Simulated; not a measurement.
# AgCl2Ca2O2, PBE: a self-consistent calculation at fixed positions

Program: an electronic-structure code (development build), plane waves with its own PAW datasets. The cell is a known structure type with other elements put in, at an estimated volume. It was generated, and needn't be a real material.

## Input

Lengths are in Å, energies in eV and positions fractional. Keys for the starting density, mixing and convergence are left out.

```yaml
crystal:
  lattice:
    - [0.0, 3.923332, 0.0]
    - [3.923332, 0.0, 0.0]
    - [1.961666, 1.961666, -7.623567]
  atoms:
    - { symbol: Ag, position: [0.5, 0.5, 0.0] }
    - { symbol: Cl, position: [0.31738, 0.31738, 0.36524] }
    - { symbol: Cl, position: [0.68262, 0.68262, 0.63476] }
    - { symbol: Ca, position: [0.10434, 0.10434, 0.79132] }
    - { symbol: Ca, position: [0.89566, 0.89566, 0.20868] }
    - { symbol: O, position: [0.5, 0.0, 0.0] }
    - { symbol: O, position: [0.0, 0.5, 0.0] }
kpoints:
  mp_grid: { grid: [5, 5, 3], shift: [0.0, 0.0, 0.5] }
magnetization:
  spin_polarized: false
scf:
  occupations: { method: fermi_dirac }
  lower_state_search: "off"
hamiltonian:
  pseudopotentials: { kind: paw }
  xc: pbe
basis:
  ecutwfc: 420
```

## Result

- Free energy: -14525.1474 eV per cell, -2075.0211 eV per atom (its zero depends on the PAW datasets)
- Energy extrapolated to zero smearing: -14525.1404 eV per cell
- Valence electrons: 65
- k-points at the start of the run: 24
- Spin: not polarised

Electrons near each atom are the smooth valence density's integral over a sphere (radii in Å: Ag 1.40, Cl 1.28, Ca 1.40, O 0.95). The spheres may overlap, only waves up to 11 Å⁻¹ are summed, and the values aren't ionic charges.

| Atom | Electrons |
|---|---|
| Ag 1 | 18.94 |
| Cl 2 | 6.25 |
| Cl 3 | 6.25 |
| Ca 4 | 8.41 |
| Ca 5 | 8.41 |
| O 6 | 5.75 |
| O 7 | 5.75 |

Long-wave Fourier components of the smooth valence density, as its integral over the cell times exp(-iG·r), in electrons:

| h k l | d, Å | Re | Im |
|---|---|---|---|
| 0 0 1 | 7.624 | 25.4 | 0.00 |
| 0 0 2 | 3.812 | 12.1 | 0.00 |
| 0 1 0 | 3.800 | -7.76 | 0.00 |
| 0 1 1 | 3.800 | -7.76 | 0.00 |
| 1 0 0 | 3.800 | -7.76 | 0.00 |
| 1 0 1 | 3.800 | -7.76 | 0.00 |
| 0 1 2 | 3.106 | -10.1 | 0.00 |
| 0 1 -1 | 3.106 | -10.1 | 0.00 |
| 1 0 2 | 3.106 | -10.1 | 0.00 |
| 1 0 -1 | 3.106 | -10.1 | 0.00 |
| 1 1 1 | 2.774 | 20.1 | 0.00 |
| 1 -1 0 | 2.774 | 20.1 | 0.00 |
| 1 1 0 | 2.607 | 1.98 | 0.00 |
| 1 1 2 | 2.607 | 1.98 | 0.00 |

This state isn't known to be the ground state.
